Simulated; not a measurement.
# SrAs4Rh6, PBE: a self-consistent calculation at fixed positions

Program: an electronic-structure code (development build), plane waves with its own PAW datasets. The cell is strained, with displaced atoms. It was generated, and needn't be a real material.

## Input

Lengths are in Å, energies in eV and positions fractional. Keys for the starting density, mixing and convergence are left out.

```yaml
crystal:
  lattice:
    - [7.207586, -0.01694, -0.173672]
    - [-3.618464, 6.294425, -0.009857]
    - [-0.092036, -0.059169, 3.747736]
  atoms:
    - { symbol: Sr, position: [0.991398, 0.999895, 0.997557] }
    - { symbol: As, position: [0.805281, 0.190183, 0.503157] }
    - { symbol: As, position: [0.378982, 0.189261, 0.49794] }
    - { symbol: As, position: [0.819876, 0.620897, 0.502469] }
    - { symbol: Rh, position: [0.534107, 0.469847, 0.005839] }
    - { symbol: Rh, position: [0.934942, 0.47097, 0.006163] }
    - { symbol: Rh, position: [0.536835, 0.067217, 0.996656] }
    - { symbol: As, position: [0.332126, 0.665798, 0.998933] }
    - { symbol: Rh, position: [0.20207, 0.799166, 0.4823] }
    - { symbol: Rh, position: [0.584652, 0.786495, 0.509574] }
    - { symbol: Rh, position: [0.201463, 0.400535, 0.498706] }
kpoints:
  mp_grid: { grid: [3, 3, 5], shift: [0.0, 0.5, 0.0] }
magnetization:
  spin_polarized: false
scf:
  occupations: { method: fermi_dirac }
  lower_state_search: "off"
hamiltonian:
  pseudopotentials: { kind: paw }
  xc: pbe
basis:
  ecutwfc: 420
```

## Result

- Free energy: -61392.4220 eV per cell, -5581.1293 eV per atom (its zero depends on the PAW datasets)
- Energy extrapolated to zero smearing: -61392.3450 eV per cell
- Valence electrons: 172
- k-points at the start of the run: 23
- Spin: not polarised

Electrons near each atom are the smooth valence density's integral over a sphere (radii in Å: Sr 1.40, As 1.40, Rh 1.40). The spheres may overlap, only waves up to 11 Å⁻¹ are summed, and the values aren't ionic charges.

| Atom | Electrons |
|---|---|
| Sr 1 | 8.25 |
| As 2 | 14.45 |
| As 3 | 14.44 |
| As 4 | 14.50 |
| Rh 5 | 16.44 |
| Rh 6 | 16.49 |
| Rh 7 | 16.46 |
| As 8 | 14.80 |
| Rh 9 | 16.57 |
| Rh 10 | 16.54 |
| Rh 11 | 16.54 |

Long-wave Fourier components of the smooth valence density, as its integral over the cell times exp(-iG·r), in electrons:

| h k l | d, Å | Re | Im |
|---|---|---|---|
| 0 1 0 | 6.284 | -18.7 | 4.40 |
| 1 -1 0 | 6.264 | -18.4 | 3.64 |
| 1 0 0 | 6.232 | -17.6 | -4.22 |
| 0 0 1 | 3.743 | -16.8 | -1.01 |
| 1 -2 0 | 3.630 | -7.30 | 0.12 |
| 1 1 0 | 3.612 | -6.30 | 0.03 |
| 2 -1 0 | 3.600 | -6.23 | -2.87 |
| 1 0 -1 | 3.294 | -7.57 | 5.52 |
| 0 1 -1 | 3.261 | -9.58 | -3.62 |
| 1 -1 -1 | 3.252 | -7.42 | -3.17 |
| 1 -1 1 | 3.176 | -10.7 | -1.26 |
| 0 1 1 | 3.172 | -8.83 | -1.77 |
| 0 2 0 | 3.142 | -2.11 | -11.7 |
| 2 -2 0 | 3.132 | -1.05 | -7.44 |

This state isn't known to be the ground state.
